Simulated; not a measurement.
# Te2Mg4Cl4O6, a composed functional: a self-consistent calculation at fixed positions

Program: an electronic-structure code (development build), plane waves with its own PAW datasets. The cell is a known structure type with other elements put in, at an estimated volume. It was generated, and needn't be a real material.

## Input

Lengths are in Å, energies in eV and positions fractional. Keys for the starting density, mixing and convergence are left out.

```yaml
crystal:
  lattice:
    - [6.172467, 0.0, 0.0]
    - [0.803639, 6.238829, 0.0]
    - [2.804785, 2.532524, 6.691554]
  atoms:
    - { symbol: Te, position: [0.22714, 0.23982, 0.75794] }
    - { symbol: Te, position: [0.77286, 0.76018, 0.24206] }
    - { symbol: Mg, position: [0.71739, 0.55894, 0.73304] }
    - { symbol: Mg, position: [0.28261, 0.44106, 0.26696] }
    - { symbol: Mg, position: [0.27495, 0.82169, 0.53835] }
    - { symbol: Mg, position: [0.72505, 0.17831, 0.46165] }
    - { symbol: Cl, position: [0.14839, 0.07679, 0.24609] }
    - { symbol: Cl, position: [0.85161, 0.92321, 0.75391] }
    - { symbol: Cl, position: [0.69513, 0.30414, 0.08531] }
    - { symbol: Cl, position: [0.30487, 0.69586, 0.91469] }
    - { symbol: O, position: [0.5112, 0.3359, 0.7027] }
    - { symbol: O, position: [0.4888, 0.6641, 0.2973] }
    - { symbol: O, position: [0.3342, 0.1641, 0.5339] }
    - { symbol: O, position: [0.6658, 0.8359, 0.4661] }
    - { symbol: O, position: [0.0931, 0.5028, 0.6465] }
    - { symbol: O, position: [0.9069, 0.4972, 0.3535] }
kpoints:
  mp_grid: { grid: [3, 3, 3], shift: [0.0, 0.0, 0.0] }
magnetization:
  spin_polarized: false
scf:
  occupations: { method: gaussian, width: 0.2596 }
  lower_state_search: "off"
hamiltonian:
  pseudopotentials: { kind: paw }
  xc:
    exchange: { pbe: { weight: 1.0, kappa: 1.006, mu: 0.2025 } }
    correlation: { pbe: { weight: 1.0, beta: 0.0537 } }
basis:
  ecutwfc: 420
```

## Result

- Free energy: -29374.5534 eV per cell, -1835.9096 eV per atom (its zero depends on the PAW datasets)
- Energy extrapolated to zero smearing: -29374.5534 eV per cell
- Valence electrons: 136
- k-points at the start of the run: 14
- Spin: not polarised

Electrons near each atom are the smooth valence density's integral over a sphere (radii in Å: Te 1.40, Mg 1.40, Cl 1.28, O 0.95). The spheres may overlap, only waves up to 11 Å⁻¹ are summed, and the values aren't ionic charges.

| Atom | Electrons |
|---|---|
| Te 1 | 15.30 |
| Te 2 | 15.30 |
| Mg 3 | 8.98 |
| Mg 4 | 8.98 |
| Mg 5 | 8.98 |
| Mg 6 | 8.98 |
| Cl 7 | 6.28 |
| Cl 8 | 6.28 |
| Cl 9 | 6.28 |
| Cl 10 | 6.28 |
| O 11 | 5.84 |
| O 12 | 5.84 |
| O 13 | 5.83 |
| O 14 | 5.83 |
| O 15 | 5.83 |
| O 16 | 5.83 |

Long-wave Fourier components of the smooth valence density, as its integral over the cell times exp(-iG·r), in electrons:

| h k l | d, Å | Re | Im |
|---|---|---|---|
| 0 0 1 | 6.692 | -28.5 | 0.00 |
| 0 1 0 | 5.835 | -11.7 | 0.00 |
| 1 0 0 | 5.746 | -6.97 | 0.00 |
| 0 1 1 | 5.458 | 10.5 | 0.00 |
| 1 0 1 | 5.370 | 18.5 | 0.00 |
| 1 1 1 | 4.637 | 8.81 | 0.00 |
| 1 -1 0 | 4.115 | 18.5 | 0.00 |
| 1 1 0 | 4.074 | -13.6 | 0.00 |
| 0 1 -1 | 3.784 | -18.9 | 0.00 |
| 1 0 -1 | 3.765 | -9.55 | 0.00 |
| 1 1 2 | 3.593 | 28.1 | 0.00 |
| 1 -1 -1 | 3.509 | -3.75 | 0.00 |
| 1 -1 1 | 3.501 | 19.2 | 0.00 |
| 0 1 2 | 3.483 | 15.0 | 0.00 |

This state isn't known to be the ground state.
